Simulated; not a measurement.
# Hg2Bi2Ba2, a composed functional: a self-consistent calculation at fixed positions

Program: an electronic-structure code (development build), plane waves with its own PAW datasets. The cell is a known structure type with other elements put in, then strained and with its atoms displaced. It was generated, and needn't be a real material.

## Input

Lengths are in Å, energies in eV and positions fractional. Keys for the starting density, mixing and convergence are left out.

```yaml
crystal:
  lattice:
    - [4.95073, -0.076839, 0.167578]
    - [-2.54191, 4.116988, -0.021486]
    - [0.33466, 0.143669, 9.849544]
  atoms:
    - { symbol: Hg, position: [0.317011, 0.657201, 0.763544] }
    - { symbol: Hg, position: [0.694359, 0.348186, 0.249607] }
    - { symbol: Bi, position: [0.339024, 0.659391, 0.251269] }
    - { symbol: Bi, position: [0.691304, 0.357967, 0.749513] }
    - { symbol: Ba, position: [0.952789, 0.96226, 0.01378] }
    - { symbol: Ba, position: [0.990125, 0.01088, 0.487383] }
kpoints:
  mp_grid: { grid: [4, 5, 2], shift: [0.0, 0.5, 0.5] }
magnetization:
  spin_polarized: false
scf:
  occupations: { method: fermi_dirac }
  lower_state_search: "off"
hamiltonian:
  pseudopotentials: { kind: paw }
  xc: { exchange: r2scan, correlation: pbe }
basis:
  ecutwfc: 500
```

## Result

- Free energy: -64401.4130 eV per cell, -10733.5688 eV per atom (its zero depends on the PAW datasets)
- Energy extrapolated to zero smearing: -64401.3520 eV per cell
- Valence electrons: 90
- k-points at the start of the run: 20
- Spin: not polarised

Electrons near each atom are the smooth valence density's integral over a sphere (radii in Å: Hg 1.40, Bi 1.40, Ba 1.40). The spheres may overlap, only waves up to 11 Å⁻¹ are summed, and the values aren't ionic charges.

| Atom | Electrons |
|---|---|
| Hg 1 | 18.72 |
| Hg 2 | 18.76 |
| Bi 3 | 13.05 |
| Bi 4 | 13.00 |
| Ba 5 | 7.38 |
| Ba 6 | 7.36 |

Long-wave Fourier components of the smooth valence density, as its integral over the cell times exp(-iG·r), in electrons:

| h k l | d, Å | Re | Im |
|---|---|---|---|
| 0 0 1 | 9.829 | 1.52 | -1.52 |
| 0 0 2 | 4.915 | -43.6 | 2.76 |
| 1 -1 0 | 4.289 | -16.3 | 1.79 |
| 1 0 0 | 4.164 | -10.5 | 3.24 |
| 0 1 0 | 4.076 | -19.1 | 1.84 |
| 1 -1 1 | 3.994 | -7.60 | -0.43 |
| 1 0 1 | 3.940 | 9.20 | 0.00 |
| 1 -1 -1 | 3.870 | 6.37 | 1.70 |
| 0 1 1 | 3.807 | -8.96 | 1.24 |
| 1 0 -1 | 3.736 | -10.5 | 0.07 |
| 0 1 -1 | 3.724 | 7.40 | 3.59 |
| 1 -1 2 | 3.302 | 28.4 | -0.99 |
| 1 0 2 | 3.299 | 28.0 | -0.87 |
| 0 0 3 | 3.276 | -3.22 | -1.52 |

This state isn't known to be the ground state.
